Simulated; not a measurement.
# Bi2O9SrV2, PBE: a self-consistent calculation at fixed positions

Program: an electronic-structure code (development build), plane waves with its own PAW datasets. The cell is a slab in vacuum. It was generated, and needn't be a real material.

## Input

Lengths are in Å, energies in eV and positions fractional. Keys for the starting density, mixing and convergence are left out.

```yaml
crystal:
  lattice:
    - [3.871119, 0.0, 0.0]
    - [1.813737, -12.607139, 0.0]
    - [0.0, 0.0, 20.48613961]
  atoms:
    - { symbol: Bi, position: [0.189182, 0.622759, 0.5] }
    - { symbol: Bi, position: [0.788243, 0.404197, 0.42156877] }
    - { symbol: O, position: [0.475038, 0.034335, 0.5566373] }
    - { symbol: O, position: [0.32851, 0.33483, 0.52829988] }
    - { symbol: O, position: [0.62356, 0.736772, 0.58508532] }
    - { symbol: Sr, position: [0.984417, 0.015891, 0.45991568] }
    - { symbol: O, position: [0.733537, 0.525407, 0.50842019] }
    - { symbol: O, position: [0.254307, 0.500203, 0.41491468] }
    - { symbol: O, position: [0.565373, 0.862749, 0.47614165] }
    - { symbol: O, position: [0.056322, 0.882705, 0.56896994] }
    - { symbol: O, position: [0.418044, 0.161241, 0.44854971] }
    - { symbol: O, position: [0.911943, 0.181518, 0.54369981] }
    - { symbol: V, position: [0.412295, 0.20215, 0.53883707] }
    - { symbol: V, position: [0.574553, 0.865429, 0.57022881] }
kpoints:
  mp_grid: { grid: [5, 2, 1], shift: [0.5, 0.0, 0.0] }
magnetization:
  spin_polarized: false
scf:
  occupations: { method: methfessel_paxton, width: 0.2827 }
  lower_state_search: "off"
hamiltonian:
  pseudopotentials: { kind: paw }
  xc: pbe
efield:
  axis: 3
  dipole_correction: true
  amplitude: -0.042
basis:
  ecutwfc: 420
```

## Result

- Free energy: -39268.2526 eV per cell, -2804.8752 eV per atom (its zero depends on the PAW datasets)
- Energy extrapolated to zero smearing: -39268.2492 eV per cell
- Valence electrons: 120
- k-points at the start of the run: 6
- Spin: not polarised

Electrons near each atom are the smooth valence density's integral over a sphere (radii in Å: Bi 1.40, O 0.95, Sr 1.40, V 1.40). The spheres may overlap, only waves up to 11 Å⁻¹ are summed, and the values aren't ionic charges.

| Atom | Electrons |
|---|---|
| Bi 1 | 12.50 |
| Bi 2 | 12.53 |
| O 3 | 5.51 |
| O 4 | 5.60 |
| O 5 | 5.65 |
| Sr 6 | 7.99 |
| O 7 | 5.53 |
| O 8 | 5.57 |
| O 9 | 5.51 |
| O 10 | 5.60 |
| O 11 | 5.53 |
| O 12 | 5.60 |
| V 13 | 13.26 |
| V 14 | 13.42 |

Long-wave Fourier components of the smooth valence density, as its integral over the cell times exp(-iG·r), in electrons:

| h k l | d, Å | Re | Im |
|---|---|---|---|
| 0 0 1 | 20.486 | -112 | 4.14 |
| 0 1 0 | 12.607 | 3.83 | -3.13 |
| 0 1 1 | 10.737 | -11.8 | 15.8 |
| 0 1 -1 | 10.737 | 3.92 | -9.14 |
| 0 0 2 | 10.243 | 89.1 | -8.23 |
| 0 1 2 | 7.950 | 16.7 | -24.8 |
| 0 1 -2 | 7.950 | -8.70 | 17.3 |
| 0 0 3 | 6.829 | -58.4 | 11.9 |
| 0 2 0 | 6.304 | 3.21 | 4.08 |
| 0 2 1 | 6.025 | -2.39 | -12.6 |
| 0 2 -1 | 6.025 | -2.99 | 8.60 |
| 0 1 3 | 6.005 | -15.8 | 27.6 |
| 0 1 -3 | 6.005 | 9.50 | -19.4 |
| 0 2 2 | 5.369 | 1.04 | 15.0 |

This state isn't known to be the ground state.
